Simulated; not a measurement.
# Ru4Mn4Lu4, a composed functional: a self-consistent calculation at fixed positions

Program: an electronic-structure code (development build), plane waves with its own PAW datasets. The cell is a known structure type with other elements put in, at an estimated volume. It was generated, and needn't be a real material.

## Input

Lengths are in Å, energies in eV and positions fractional. Keys for the starting density, mixing and convergence are left out.

```yaml
crystal:
  lattice:
    - [6.628437, 0.0, 0.0]
    - [0.0, 4.108647, 0.0]
    - [0.0, 0.0, 7.047115]
  atoms:
    - { symbol: Ru, position: [0.158, 0.25, 0.562] }
    - { symbol: Ru, position: [0.342, 0.75, 0.062] }
    - { symbol: Ru, position: [0.658, 0.25, 0.938] }
    - { symbol: Ru, position: [0.842, 0.75, 0.438] }
    - { symbol: Mn, position: [0.794, 0.25, 0.612] }
    - { symbol: Mn, position: [0.706, 0.75, 0.112] }
    - { symbol: Mn, position: [0.294, 0.25, 0.888] }
    - { symbol: Mn, position: [0.206, 0.75, 0.388] }
    - { symbol: Lu, position: [0.495, 0.25, 0.309] }
    - { symbol: Lu, position: [0.005, 0.75, 0.809] }
    - { symbol: Lu, position: [0.995, 0.25, 0.191] }
    - { symbol: Lu, position: [0.505, 0.75, 0.691] }
kpoints:
  mp_grid: { grid: [3, 5, 3], shift: [0.5, 0.5, 0.0] }
magnetization:
  spin_polarized: false
scf:
  occupations: { method: fermi_dirac }
  lower_state_search: "off"
hamiltonian:
  pseudopotentials: { kind: paw }
  xc: { exchange: r2scan, correlation: pbe }
basis:
  ecutwfc: 500
```

## Result

- Free energy: -98138.6026 eV per cell, -8178.2169 eV per atom (its zero depends on the PAW datasets)
- Energy extrapolated to zero smearing: -98138.3955 eV per cell
- Valence electrons: 224
- k-points at the start of the run: 12
- Spin: not polarised

Electrons near each atom are the smooth valence density's integral over a sphere (radii in Å: Ru 1.40, Mn 1.40, Lu 1.40). The spheres may overlap, only waves up to 11 Å⁻¹ are summed, and the values aren't ionic charges.

| Atom | Electrons |
|---|---|
| Ru 1 | 15.44 |
| Ru 2 | 15.44 |
| Ru 3 | 15.44 |
| Ru 4 | 15.44 |
| Mn 5 | 15.04 |
| Mn 6 | 15.04 |
| Mn 7 | 15.04 |
| Mn 8 | 15.04 |
| Lu 9 | 23.11 |
| Lu 10 | 23.11 |
| Lu 11 | 23.11 |
| Lu 12 | 23.11 |

Long-wave Fourier components of the smooth valence density, as its integral over the cell times exp(-iG·r), in electrons:

| h k l | d, Å | Re | Im |
|---|---|---|---|
| 1 0 1 | 4.828 | -6.39 | 0.00 |
| 1 0 -1 | 4.828 | -6.39 | 0.00 |
| 0 1 1 | 3.549 | -23.7 | 0.00 |
| 0 1 -1 | 3.549 | 23.7 | 0.00 |
| 0 0 2 | 3.524 | -16.7 | 0.00 |
| 2 0 0 | 3.314 | 17.8 | 0.00 |
| 1 1 1 | 3.129 | 0.51 | 0.00 |
| 1 1 -1 | 3.129 | 0.51 | 0.00 |
| 1 -1 1 | 3.129 | -0.51 | 0.00 |
| 1 -1 -1 | 3.129 | -0.51 | 0.00 |
| 1 0 2 | 3.111 | 18.5 | 0.00 |
| 1 0 -2 | 3.111 | -18.5 | 0.00 |
| 2 0 1 | 2.999 | 3.25 | 0.00 |
| 2 0 -1 | 2.999 | -3.25 | 0.00 |

This state isn't known to be the ground state.
